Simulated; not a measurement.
# KAuF6, r2SCAN: a self-consistent calculation at fixed positions

Program: an electronic-structure code (development build), plane waves with its own PAW datasets. The cell is strained, with displaced atoms. It was generated, and needn't be a real material.

## Input

Lengths are in Å, energies in eV and positions fractional. Keys for the starting density, mixing and convergence are left out.

```yaml
crystal:
  lattice:
    - [3.667378, 2.105687, 2.547389]
    - [-3.726739, 2.286239, 2.478403]
    - [0.126682, -4.433616, 2.549894]
  atoms:
    - { symbol: K, position: [0.504093, 0.507664, 0.477437] }
    - { symbol: Au, position: [0.001057, 0.051756, 0.016881] }
    - { symbol: F, position: [0.258311, 0.262467, 0.917354] }
    - { symbol: F, position: [0.960132, 0.292445, 0.290122] }
    - { symbol: F, position: [0.311588, 0.92664, 0.247241] }
    - { symbol: F, position: [0.044089, 0.760051, 0.725313] }
    - { symbol: F, position: [0.712508, 0.689492, 0.077887] }
    - { symbol: F, position: [0.747412, 0.054087, 0.691915] }
kpoints:
  mp_grid: { grid: [4, 4, 4], shift: [0.0, 0.0, 0.5] }
magnetization:
  spin_polarized: false
scf:
  occupations: { method: gaussian, width: 0.0943 }
  lower_state_search: "off"
hamiltonian:
  pseudopotentials: { kind: paw }
  xc: r2scan
basis:
  ecutwfc: 500
```

## Result

- Free energy: -19557.6237 eV per cell, -2444.7030 eV per atom (its zero depends on the PAW datasets)
- Energy extrapolated to zero smearing: -19557.6237 eV per cell
- Valence electrons: 70
- k-points at the start of the run: 32
- Spin: not polarised

Electrons near each atom are the smooth valence density's integral over a sphere (radii in Å: K 1.40, Au 1.40, F 0.96). The spheres may overlap, only waves up to 11 Å⁻¹ are summed, and the values aren't ionic charges.

| Atom | Electrons |
|---|---|
| K 1 | 7.81 |
| Au 2 | 18.92 |
| F 3 | 6.82 |
| F 4 | 6.87 |
| F 5 | 6.61 |
| F 6 | 6.69 |
| F 7 | 6.59 |
| F 8 | 6.64 |

Long-wave Fourier components of the smooth valence density, as the integral over the cell of the density times exp(-iG·r), in electrons:

| h k l | d, Å | Re | Im |
|---|---|---|---|
| 0 0 1 | 5.012 | 14.8 | -2.71 |
| 0 1 0 | 4.919 | 15.1 | -3.80 |
| 1 0 0 | 4.879 | 16.2 | 0.27 |
| 0 1 -1 | 3.873 | 16.5 | -5.65 |
| 1 0 -1 | 3.713 | 17.5 | -4.77 |
| 1 -1 0 | 3.693 | 19.5 | 4.45 |
| 1 0 1 | 3.313 | 11.6 | -0.35 |
| 1 1 0 | 3.273 | 10.6 | -7.54 |
| 0 1 1 | 3.235 | 11.2 | -0.97 |
| 1 -1 1 | 3.044 | 18.1 | 2.70 |
| 1 1 -1 | 3.023 | 19.0 | -7.59 |
| 1 -1 -1 | 2.907 | 14.8 | -1.40 |
| 1 1 1 | 2.525 | -24.2 | -5.30 |
| 0 0 2 | 2.506 | 1.11 | -3.24 |

This state isn't known to be the ground state.
